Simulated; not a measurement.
# Ge2Ca2N2, a composed functional: a self-consistent calculation at fixed positions

Program: an electronic-structure code (development build), plane waves with its own PAW datasets. The cell is a known structure type with other elements put in, at an estimated volume. It was generated, and needn't be a real material.

## Input

Lengths are in Å, energies in eV and positions fractional. Keys for the starting density, mixing and convergence are left out.

```yaml
crystal:
  lattice:
    - [3.613967, 0.0, 0.0]
    - [0.0, 3.613967, 0.0]
    - [0.0, 0.0, 7.651081]
  atoms:
    - { symbol: Ge, position: [0.0, 0.5, 0.0839] }
    - { symbol: Ge, position: [0.5, 0.0, 0.9161] }
    - { symbol: Ca, position: [0.0, 0.5, 0.6503] }
    - { symbol: Ca, position: [0.5, 0.0, 0.3497] }
    - { symbol: "N", position: [0.0, 0.5, 0.33] }
    - { symbol: "N", position: [0.5, 0.0, 0.67] }
kpoints:
  mp_grid: { grid: [5, 5, 3], shift: [0.0, 0.0, 0.5] }
magnetization:
  spin_polarized: false
scf:
  occupations: { method: cold, width: 0.0398 }
  lower_state_search: "off"
hamiltonian:
  pseudopotentials: { kind: paw }
  xc: { exchange: rpw86, correlation: vwn5 }
basis:
  ecutwfc: 420
```

## Result

- Free energy: -13233.5217 eV per cell, -2205.5869 eV per atom (its zero depends on the PAW datasets)
- Energy extrapolated to zero smearing: -13233.5203 eV per cell
- Valence electrons: 58
- k-points at the start of the run: 12
- Spin: not polarised

Electrons near each atom are the smooth valence density's integral over a sphere (radii in Å: Ge 1.40, Ca 1.40, N 1.02). The spheres may overlap, only waves up to 11 Å⁻¹ are summed, and the values aren't ionic charges.

| Atom | Electrons |
|---|---|
| Ge 1 | 13.14 |
| Ge 2 | 13.14 |
| Ca 3 | 8.58 |
| Ca 4 | 8.58 |
| N 5 | 4.88 |
| N 6 | 4.88 |

Long-wave Fourier components of the smooth valence density, as its integral over the cell times exp(-iG·r), in electrons:

| h k l | d, Å | Re | Im |
|---|---|---|---|
| 0 0 1 | 7.651 | 7.47 | 0.00 |
| 0 0 2 | 3.825 | 2.36 | 0.00 |
| 0 1 1 | 3.268 | 0.00 | 6.98 |
| 0 1 -1 | 3.268 | 0.00 | -6.98 |
| 1 0 1 | 3.268 | 0.00 | -6.98 |
| 1 0 -1 | 3.268 | 0.00 | 6.98 |
| 0 1 2 | 2.627 | 0.00 | 19.7 |
| 0 1 -2 | 2.627 | 0.00 | -19.7 |
| 1 0 2 | 2.627 | 0.00 | -19.7 |
| 1 0 -2 | 2.627 | 0.00 | 19.7 |
| 1 1 0 | 2.555 | -33.4 | 0.00 |
| 1 -1 0 | 2.555 | -33.4 | 0.00 |
| 0 0 3 | 2.550 | 15.9 | 0.00 |
| 1 1 1 | 2.424 | -6.47 | 0.00 |

This state isn't known to be the ground state.
